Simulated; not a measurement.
# RbOs4Sb3, r2SCAN: a self-consistent calculation at fixed positions

Program: an electronic-structure code (development build), plane waves with its own PAW datasets. The cell is a known structure type with other elements put in, at an estimated volume. It was generated, and needn't be a real material.

## Input

Lengths are in Å, energies in eV and positions fractional. Keys for the starting density, mixing and convergence are left out.

```yaml
crystal:
  lattice:
    - [4.374417, 0.0, 0.0]
    - [-2.187209, 3.78836, 0.0]
    - [-2.187209, 1.262787, 12.037986]
  atoms:
    - { symbol: Rb, position: [0.5, 0.5, 0.5] }
    - { symbol: Os, position: [0.08647, 0.91353, 0.25941] }
    - { symbol: Os, position: [0.91353, 0.08647, 0.74059] }
    - { symbol: Os, position: [0.30242, 0.69758, 0.90726] }
    - { symbol: Os, position: [0.69758, 0.30242, 0.09274] }
    - { symbol: Sb, position: [0.231, 0.769, 0.693] }
    - { symbol: Sb, position: [0.769, 0.231, 0.307] }
    - { symbol: Sb, position: [0.0, 0.0, 0.0] }
kpoints:
  mp_grid: { grid: [5, 5, 2], shift: [0.5, 0.5, 0.5] }
magnetization:
  spin_polarized: false
scf:
  occupations: { method: fermi_dirac }
  lower_state_search: "off"
hamiltonian:
  pseudopotentials: { kind: paw }
  xc: r2scan
basis:
  ecutwfc: 500
```

## Result

- Free energy: -68358.7652 eV per cell, -8544.8457 eV per atom (its zero depends on the PAW datasets)
- Energy extrapolated to zero smearing: -68358.6392 eV per cell
- Valence electrons: 118
- k-points at the start of the run: 15
- Spin: not polarised

Electrons near each atom are the smooth valence density's integral over a sphere (radii in Å: Rb 1.40, Os 1.40, Sb 1.40). The spheres may overlap, only waves up to 11 Å⁻¹ are summed, and the values aren't ionic charges.

| Atom | Electrons |
|---|---|
| Rb 1 | 7.52 |
| Os 2 | 14.72 |
| Os 3 | 14.72 |
| Os 4 | 14.62 |
| Os 5 | 14.62 |
| Sb 6 | 13.45 |
| Sb 7 | 13.45 |
| Sb 8 | 13.20 |

Long-wave Fourier components of the smooth valence density, as its integral over the cell times exp(-iG·r), in electrons:

| h k l | d, Å | Re | Im |
|---|---|---|---|
| 0 0 1 | 12.038 | 19.7 | 0.00 |
| 0 0 2 | 6.019 | -16.0 | 0.00 |
| 0 0 3 | 4.013 | 24.4 | 0.00 |
| 1 0 0 | 3.768 | 19.4 | 0.00 |
| 1 -1 -1 | 3.768 | 19.4 | 0.00 |
| 0 1 0 | 3.768 | 19.4 | 0.00 |
| 0 1 1 | 3.708 | -11.6 | 0.00 |
| 1 0 -1 | 3.708 | -11.6 | 0.00 |
| 1 -1 0 | 3.708 | -11.6 | 0.00 |
| 1 0 1 | 3.493 | 25.8 | 0.00 |
| 0 1 -1 | 3.493 | 25.8 | 0.00 |
| 1 -1 -2 | 3.493 | 25.8 | 0.00 |
| 0 1 2 | 3.355 | -22.8 | 0.00 |
| 1 0 -2 | 3.355 | -22.8 | 0.00 |

This state isn't known to be the ground state.
